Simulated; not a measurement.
# Ni8Y3P8, LDA: a self-consistent calculation at fixed positions

Program: an electronic-structure code (development build), plane waves with its own PAW datasets. The cell is a crystal's, with a point defect. It was generated, and needn't be a real material.

## Input

Lengths are in Å, energies in eV and positions fractional. Keys for the starting density, mixing and convergence are left out.

```yaml
crystal:
  lattice:
    - [-1.964132, 1.988815, 5.011188]
    - [5.574487, 1.940999, 4.899547]
    - [1.916317, 5.838035, -4.977876]
  atoms:
    - { symbol: Ni, position: [0.020076, 0.122956, 0.62104], spin: 2.0 }
    - { symbol: Ni, position: [0.485459, 0.635888, 0.617501], spin: 2.0 }
    - { symbol: Ni, position: [0.501091, 0.127301, 0.130487], spin: 2.0 }
    - { symbol: Ni, position: [0.988382, 0.638899, 0.127913], spin: 2.0 }
    - { symbol: Ni, position: [0.0139, 0.378066, 0.890992], spin: 2.0 }
    - { symbol: Ni, position: [0.505512, 0.876805, 0.876093], spin: 2.0 }
    - { symbol: Ni, position: [0.491233, 0.381854, 0.382623], spin: 2.0 }
    - { symbol: Ni, position: [0.983363, 0.868581, 0.360267], spin: 2.0 }
    - { symbol: "Y", position: [0.010574, 0.997286, 0.002039], spin: 0.0 }
    - { symbol: "Y", position: [0.481241, 0.504478, 0.007783], spin: 0.0 }
    - { symbol: "Y", position: [0.986808, 0.508419, 0.510978], spin: 0.0 }
    - { symbol: P, position: [0.884878, 0.192172, 0.329848], spin: 0.0 }
    - { symbol: P, position: [0.391019, 0.682785, 0.296986], spin: 0.0 }
    - { symbol: P, position: [0.363845, 0.182438, 0.795953], spin: 0.0 }
    - { symbol: P, position: [0.888946, 0.685006, 0.806761], spin: 0.0 }
    - { symbol: P, position: [0.122799, 0.297893, 0.175081], spin: 0.0 }
    - { symbol: P, position: [0.631686, 0.814824, 0.205241], spin: 0.0 }
    - { symbol: P, position: [0.629582, 0.304707, 0.692712], spin: 0.0 }
    - { symbol: P, position: [0.123239, 0.835277, 0.701509], spin: 0.0 }
kpoints:
  mp_grid: { grid: [4, 3, 3], shift: [0.0, 0.5, 0.5] }
magnetization:
  spin_polarized: true
scf:
  occupations: { method: fermi_dirac, width: 0.0471 }
hamiltonian:
  pseudopotentials: { kind: paw }
  xc: lda
total_charge: -1
basis:
  ecutwfc: 420
```

## Result

- Free energy: -63234.6901 eV per cell, -3328.1416 eV per atom (its zero depends on the PAW datasets)
- Energy extrapolated to zero smearing: -63234.6596 eV per cell
- Valence electrons: 218
- k-points at the start of the run: 19
- Spin: collinear, with every site's spin moment under 0.01 μB

Electrons near each atom are the smooth valence density's integral over a sphere (radii in Å: Ni 1.38, Y 1.40, P 1.39). The spheres may overlap, only waves up to 11 Å⁻¹ are summed, and the values aren't ionic charges.

| Atom | Electrons |
|---|---|
| Ni 1 | 18.36 |
| Ni 2 | 17.87 |
| Ni 3 | 18.07 |
| Ni 4 | 18.05 |
| Ni 5 | 18.19 |
| Ni 6 | 18.11 |
| Ni 7 | 18.02 |
| Ni 8 | 18.05 |
| Y 9 | 9.04 |
| Y 10 | 9.03 |
| Y 11 | 9.02 |
| P 12 | 4.88 |
| P 13 | 4.97 |
| P 14 | 4.97 |
| P 15 | 4.88 |
| P 16 | 4.96 |
| P 17 | 5.11 |
| P 18 | 4.72 |
| P 19 | 5.00 |

Long-wave Fourier components of the smooth valence density, as its integral over the cell times exp(-iG·r), in electrons:

| h k l | d, Å | Re | Im |
|---|---|---|---|
| 0 0 1 | 7.263 | 9.48 | -2.86 |
| 0 1 0 | 6.982 | -7.46 | 3.26 |
| 0 1 1 | 5.395 | 10.3 | 0.86 |
| 1 1 0 | 5.079 | 3.72 | 1.89 |
| 1 0 -1 | 5.050 | -9.47 | -0.23 |
| 1 1 -1 | 4.973 | -103 | 2.83 |
| 1 0 0 | 4.841 | 8.16 | -3.13 |
| 0 1 -1 | 4.736 | 6.80 | -0.54 |
| 1 0 -2 | 3.684 | 8.37 | -0.68 |
| 1 1 1 | 3.651 | 6.48 | 0.60 |
| 0 0 2 | 3.631 | 6.79 | -2.10 |
| 1 2 0 | 3.630 | 1.86 | -1.08 |
| 1 -1 -1 | 3.557 | 4.91 | 2.84 |
| 1 1 -2 | 3.535 | 9.31 | -3.52 |

This state isn't known to be the ground state.
